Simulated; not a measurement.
# Zn8F15, LDA: a self-consistent calculation at fixed positions

Program: an electronic-structure code (development build), plane waves with its own PAW datasets. The cell is a crystal's, with a point defect. It was generated, and needn't be a real material.

## Input

Lengths are in Å, energies in eV and positions fractional. Keys for the starting density, mixing and convergence are left out.

```yaml
crystal:
  lattice:
    - [4.705554, -0.032179, -6.228618]
    - [-0.0205, 4.543815, 0.008767]
    - [4.678646, -0.008821, 6.208419]
  atoms:
    - { symbol: Zn, position: [0.003011, 0.999658, 0.997883] }
    - { symbol: Zn, position: [0.506697, 0.00699, 0.501236] }
    - { symbol: Zn, position: [0.259639, 0.996588, 0.753699] }
    - { symbol: Zn, position: [0.757578, 0.009038, 0.245758] }
    - { symbol: Zn, position: [0.121424, 0.514187, 0.378738] }
    - { symbol: Zn, position: [0.616286, 0.494375, 0.876044] }
    - { symbol: Zn, position: [0.376336, 0.492417, 0.124107] }
    - { symbol: Zn, position: [0.8653, 0.503603, 0.628553] }
    - { symbol: F, position: [0.15559, 0.295932, 0.157281] }
    - { symbol: F, position: [0.6504, 0.303459, 0.645984] }
    - { symbol: F, position: [0.394388, 0.292104, 0.899998] }
    - { symbol: F, position: [0.899157, 0.317327, 0.391258] }
    - { symbol: F, position: [0.476439, 0.801531, 0.726282] }
    - { symbol: F, position: [0.221, 0.803824, 0.966794] }
    - { symbol: F, position: [0.975438, 0.806558, 0.222668] }
    - { symbol: F, position: [0.721973, 0.794321, 0.480681] }
    - { symbol: F, position: [0.345832, 0.697109, 0.337307] }
    - { symbol: F, position: [0.097916, 0.694771, 0.596487] }
    - { symbol: F, position: [0.850111, 0.683315, 0.851013] }
    - { symbol: F, position: [0.598114, 0.685946, 0.102426] }
    - { symbol: F, position: [0.279731, 0.19649, 0.521558] }
    - { symbol: F, position: [0.026895, 0.211276, 0.784602] }
    - { symbol: F, position: [0.772742, 0.213133, 0.02296] }
kpoints:
  mp_grid: { grid: [3, 4, 3], shift: [0.0, 0.5, 0.5] }
magnetization:
  spin_polarized: false
scf:
  occupations: { method: gaussian, width: 0.0796 }
  lower_state_search: "off"
hamiltonian:
  pseudopotentials: { kind: paw }
  xc: lda
basis:
  ecutwfc: 420
```

## Result

- Free energy: -37884.5022 eV per cell, -1647.1523 eV per atom (its zero depends on the PAW datasets)
- Energy extrapolated to zero smearing: -37884.5022 eV per cell
- Valence electrons: 201
- k-points at the start of the run: 18
- Spin: not polarised

Electrons near each atom are the smooth valence density's integral over a sphere (radii in Å: Zn 1.40, F 0.96). The spheres may overlap, only waves up to 11 Å⁻¹ are summed, and the values aren't ionic charges.

| Atom | Electrons |
|---|---|
| Zn 1 | 11.77 |
| Zn 2 | 11.65 |
| Zn 3 | 11.88 |
| Zn 4 | 11.58 |
| Zn 5 | 11.87 |
| Zn 6 | 11.84 |
| Zn 7 | 11.61 |
| Zn 8 | 11.92 |
| F 9 | 6.71 |
| F 10 | 6.74 |
| F 11 | 6.74 |
| F 12 | 6.72 |
| F 13 | 6.72 |
| F 14 | 6.72 |
| F 15 | 6.73 |
| F 16 | 6.71 |
| F 17 | 6.70 |
| F 18 | 6.72 |
| F 19 | 6.73 |
| F 20 | 6.71 |
| F 21 | 6.70 |
| F 22 | 6.71 |
| F 23 | 6.72 |

Long-wave Fourier components of the smooth valence density, as its integral over the cell times exp(-iG·r), in electrons:

| h k l | d, Å | Re | Im |
|---|---|---|---|
| 1 0 0 | 7.506 | 5.61 | -0.92 |
| 0 0 1 | 7.475 | 2.30 | 6.61 |
| 1 0 -1 | 6.218 | 0.61 | 6.65 |
| 1 0 1 | 4.692 | -1.87 | -8.72 |
| 0 1 0 | 4.544 | -4.25 | 4.81 |
| 1 -1 0 | 3.903 | 1.50 | 1.13 |
| 0 1 -1 | 3.891 | -4.09 | -4.34 |
| 0 1 1 | 3.874 | 5.60 | -0.61 |
| 1 1 0 | 3.871 | 1.40 | -5.97 |
| 2 0 -1 | 3.798 | -0.09 | -4.10 |
| 1 0 -2 | 3.786 | -8.74 | -2.39 |
| 2 0 0 | 3.753 | -5.83 | 2.36 |
| 0 0 2 | 3.738 | 4.65 | -0.65 |
| 1 -1 -1 | 3.675 | -4.42 | 3.29 |

This state isn't known to be the ground state.
